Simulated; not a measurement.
# TeBi2O2, r2SCAN: a self-consistent calculation at fixed positions

Program: an electronic-structure code (development build), plane waves with its own PAW datasets. The cell is a known structure type with other elements put in, then strained and with its atoms displaced. It was generated, and needn't be a real material.

## Input

Lengths are in Å, energies in eV and positions fractional. Keys for the starting density, mixing and convergence are left out.

```yaml
crystal:
  lattice:
    - [-0.006264, 3.967976, -0.024806]
    - [4.019259, -0.006264, 0.009424]
    - [1.991707, 2.019787, -6.385786]
  atoms:
    - { symbol: Te, position: [0.07859, 0.026326, 0.993441] }
    - { symbol: Bi, position: [0.359742, 0.334503, 0.303675] }
    - { symbol: Bi, position: [0.688651, 0.612172, 0.712441] }
    - { symbol: O, position: [0.513758, 0.014692, 0.972983] }
    - { symbol: O, position: [0.993626, 0.527379, 0.000631] }
kpoints:
  mp_grid: { grid: [5, 5, 3], shift: [0.0, 0.5, 0.5] }
magnetization:
  spin_polarized: false
scf:
  occupations: { method: fermi_dirac }
  lower_state_search: "off"
hamiltonian:
  pseudopotentials: { kind: paw }
  xc: r2scan
basis:
  ecutwfc: 500
```

## Result

- Free energy: -32946.7862 eV per cell, -6589.3572 eV per atom (its zero depends on the PAW datasets)
- Energy extrapolated to zero smearing: -32946.7352 eV per cell
- Valence electrons: 58
- k-points at the start of the run: 38
- Spin: not polarised

Electrons near each atom are the smooth valence density's integral over a sphere (radii in Å: Te 1.40, Bi 1.40, O 0.95). The spheres may overlap, only waves up to 11 Å⁻¹ are summed, and the values aren't ionic charges.

| Atom | Electrons |
|---|---|
| Te 1 | 15.11 |
| Bi 2 | 12.64 |
| Bi 3 | 12.62 |
| O 4 | 5.98 |
| O 5 | 5.78 |

Long-wave Fourier components of the smooth valence density, as the integral over the cell of the density times exp(-iG·r), in electrons:

| h k l | d, Å | Re | Im |
|---|---|---|---|
| 0 0 1 | 6.378 | 17.7 | 1.81 |
| 0 1 0 | 3.838 | -1.28 | -3.56 |
| 0 1 1 | 3.828 | 0.48 | -1.37 |
| 1 0 1 | 3.802 | -2.85 | -2.33 |
| 1 0 0 | 3.776 | 0.06 | -3.08 |
| 0 0 2 | 3.189 | 4.65 | 3.72 |
| 0 1 -1 | 2.928 | 22.4 | 0.79 |
| 1 0 2 | 2.919 | 21.6 | -7.92 |
| 0 1 2 | 2.914 | 23.4 | 2.07 |
| 1 0 -1 | 2.883 | 22.2 | -4.68 |
| 1 -1 0 | 2.828 | 13.6 | -8.24 |
| 1 1 1 | 2.819 | 13.2 | -5.01 |
| 1 -1 1 | 2.597 | -1.60 | -3.16 |
| 1 1 2 | 2.584 | -4.18 | -4.22 |

This state isn't known to be the ground state.
